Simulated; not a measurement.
# Cd2Er4S8F, r2SCAN: a self-consistent calculation at fixed positions

Program: an electronic-structure code (development build), plane waves with its own PAW datasets. The cell is a crystal's, with a point defect. It was generated, and needn't be a real material.

## Input

Lengths are in Å, energies in eV and positions fractional. Keys for the starting density, mixing and convergence are left out.

```yaml
crystal:
  lattice:
    - [0.051001, 5.484161, 5.515265]
    - [5.496036, 0.031125, 5.535142]
    - [5.492285, 5.500288, 0.034875]
  atoms:
    - { symbol: Cd, position: [0.126041, 0.132167, 0.142824] }
    - { symbol: Cd, position: [0.869476, 0.869314, 0.879347] }
    - { symbol: Er, position: [0.50584, 0.523399, 0.47493] }
    - { symbol: Er, position: [0.026772, 0.496958, 0.500141] }
    - { symbol: Er, position: [0.486668, 0.479206, 0.030183] }
    - { symbol: Er, position: [0.494628, 0.012599, 0.487811] }
    - { symbol: S, position: [0.241849, 0.26321, 0.237933] }
    - { symbol: S, position: [0.276322, 0.751957, 0.743195] }
    - { symbol: S, position: [0.277299, 0.247236, 0.695545] }
    - { symbol: S, position: [0.772582, 0.272371, 0.720672] }
    - { symbol: S, position: [0.694107, 0.244667, 0.316331] }
    - { symbol: S, position: [0.727329, 0.682431, 0.773953] }
    - { symbol: S, position: [0.281697, 0.69615, 0.245939] }
    - { symbol: S, position: [0.727362, 0.748108, 0.294929] }
    - { symbol: F, position: [0.926747, 0.950559, 0.523102] }
kpoints:
  mp_grid: { grid: [3, 3, 3], shift: [0.5, 0.0, 0.5] }
magnetization:
  spin_polarized: false
scf:
  occupations: { method: fermi_dirac, width: 0.1325 }
  lower_state_search: standard
hamiltonian:
  pseudopotentials: { kind: paw }
  xc: r2scan
basis:
  ecutwfc: 500
```

## Result

- Free energy: -72998.4567 eV per cell, -4866.5638 eV per atom (its zero depends on the PAW datasets)
- Energy extrapolated to zero smearing: -72997.4878 eV per cell
- Valence electrons: 183
- k-points at the start of the run: 14
- Spin: not polarised

Electrons near each atom are the smooth valence density's integral over a sphere (radii in Å: Cd 1.40, Er 1.40, S 1.32, F 0.96). The spheres may overlap, only waves up to 11 Å⁻¹ are summed, and the values aren't ionic charges.

| Atom | Electrons |
|---|---|
| Cd 1 | 18.72 |
| Cd 2 | 18.59 |
| Er 3 | 20.14 |
| Er 4 | 20.13 |
| Er 5 | 20.21 |
| Er 6 | 20.21 |
| S 7 | 5.63 |
| S 8 | 5.40 |
| S 9 | 5.51 |
| S 10 | 5.34 |
| S 11 | 5.54 |
| S 12 | 5.42 |
| S 13 | 5.61 |
| S 14 | 5.50 |
| F 15 | 6.67 |

Long-wave Fourier components of the smooth valence density, as its integral over the cell times exp(-iG·r), in electrons:

| h k l | d, Å | Re | Im |
|---|---|---|---|
| 1 1 1 | 6.378 | 10.9 | -3.02 |
| 0 1 0 | 6.330 | -12.7 | -0.31 |
| 0 0 1 | 6.324 | -26.6 | -8.63 |
| 1 0 0 | 6.299 | -13.3 | -1.73 |
| 1 1 0 | 5.508 | 2.38 | 6.65 |
| 1 0 1 | 5.476 | -8.42 | 6.96 |
| 0 1 1 | 5.468 | -9.64 | 3.61 |
| 1 2 1 | 3.900 | -35.8 | -3.13 |
| 2 1 1 | 3.889 | -35.1 | -9.77 |
| 1 1 2 | 3.886 | -25.4 | 9.76 |
| 0 1 -1 | 3.878 | 25.1 | -5.00 |
| 1 0 -1 | 3.861 | 27.6 | -9.16 |
| 1 -1 0 | 3.853 | 37.6 | 4.32 |
| 2 2 1 | 3.332 | -46.3 | 5.21 |

This state isn't known to be the ground state.
